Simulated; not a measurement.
# Ce2Rb2Te4, PBE: a self-consistent calculation at fixed positions

Program: an electronic-structure code (development build), plane waves with its own PAW datasets. The cell matches entry 1533762 of the Crystallography Open Database, at 0.980 times its volume per atom.

## Input

Lengths are in Å, energies in eV and positions fractional. Keys for the starting density, mixing and convergence are left out.

```yaml
crystal:
  lattice:
    - [0.0, 2.66749037, 16.77601275]
    - [4.62022539, 0.0, 0.0]
    - [0.0, -2.66749037, 8.38800637]
  atoms:
    - { symbol: Ce, position: [0.0, 0.0, 0.0] }
    - { symbol: Ce, position: [0.5, 0.5, 0.0] }
    - { symbol: Rb, position: [0.0, 0.5, 0.5] }
    - { symbol: Rb, position: [0.5, 0.0, 0.5] }
    - { symbol: Te, position: [0.26396, 0.0, 0.26396] }
    - { symbol: Te, position: [0.76396, 0.5, 0.26396] }
    - { symbol: Te, position: [0.23604, 0.5, 0.73604] }
    - { symbol: Te, position: [0.73604, 0.0, 0.73604] }
kpoints:
  mp_grid: { grid: [3, 4, 5], shift: [0.0, 0.5, 0.0] }
magnetization:
  spin_polarized: true
scf:
  occupations: { method: fermi_dirac }
hamiltonian:
  pseudopotentials: { kind: paw }
  xc: pbe
basis:
  ecutwfc: 420
```

## Result

- Free energy: -47616.7059 eV per cell, -5952.0882 eV per atom (its zero depends on the PAW datasets)
- Energy extrapolated to zero smearing: -47616.5194 eV per cell
- Valence electrons: 106
- k-points at the start of the run: 16
- Spin: collinear
- Total spin moment of the cell: about 2.0 μB

Electrons near each atom are the smooth valence density's integral over a sphere (radii in Å: Ce 1.40, Rb 1.40, Te 1.40). The spheres may overlap, only waves up to 11 Å⁻¹ are summed, and the values aren't ionic charges. The spin moments are the program's own, from other spheres that don't overlap.

| Atom | Electrons | Spin moment, μB |
|---|---|---|
| Ce 1 | 9.27 | 0.99 |
| Ce 2 | 9.27 | 0.99 |
| Rb 3 | 7.47 | 0.00 |
| Rb 4 | 7.47 | 0.00 |
| Te 5 | 14.22 | -0.02 |
| Te 6 | 14.22 | -0.02 |
| Te 7 | 14.22 | -0.02 |
| Te 8 | 14.22 | -0.02 |

Long-wave Fourier components of the smooth valence density, as its integral over the cell times exp(-iG·r), in electrons:

| h k l | d, Å | Re | Im |
|---|---|---|---|
| 2 0 1 | 8.388 | 20.4 | 0.00 |
| 4 0 2 | 4.194 | -16.0 | 0.00 |
| 0 0 1 | 3.952 | -2.03 | 0.00 |
| 1 1 0 | 3.952 | -2.03 | 0.00 |
| 1 -1 0 | 3.952 | -2.03 | 0.00 |
| 2 0 0 | 3.813 | -21.2 | 0.00 |
| 1 1 1 | 3.813 | -21.2 | 0.00 |
| 1 -1 1 | 3.813 | -21.2 | 0.00 |
| 2 0 2 | 3.376 | 59.6 | 0.00 |
| 3 1 1 | 3.376 | 59.6 | 0.00 |
| 3 -1 1 | 3.376 | 59.6 | 0.00 |
| 4 0 1 | 3.132 | -15.6 | 0.00 |
| 3 1 2 | 3.132 | -15.6 | 0.00 |
| 3 -1 2 | 3.132 | -15.6 | 0.00 |

This state isn't known to be the ground state. An open f shell has many self-consistent states, and a run often ends in a higher one.
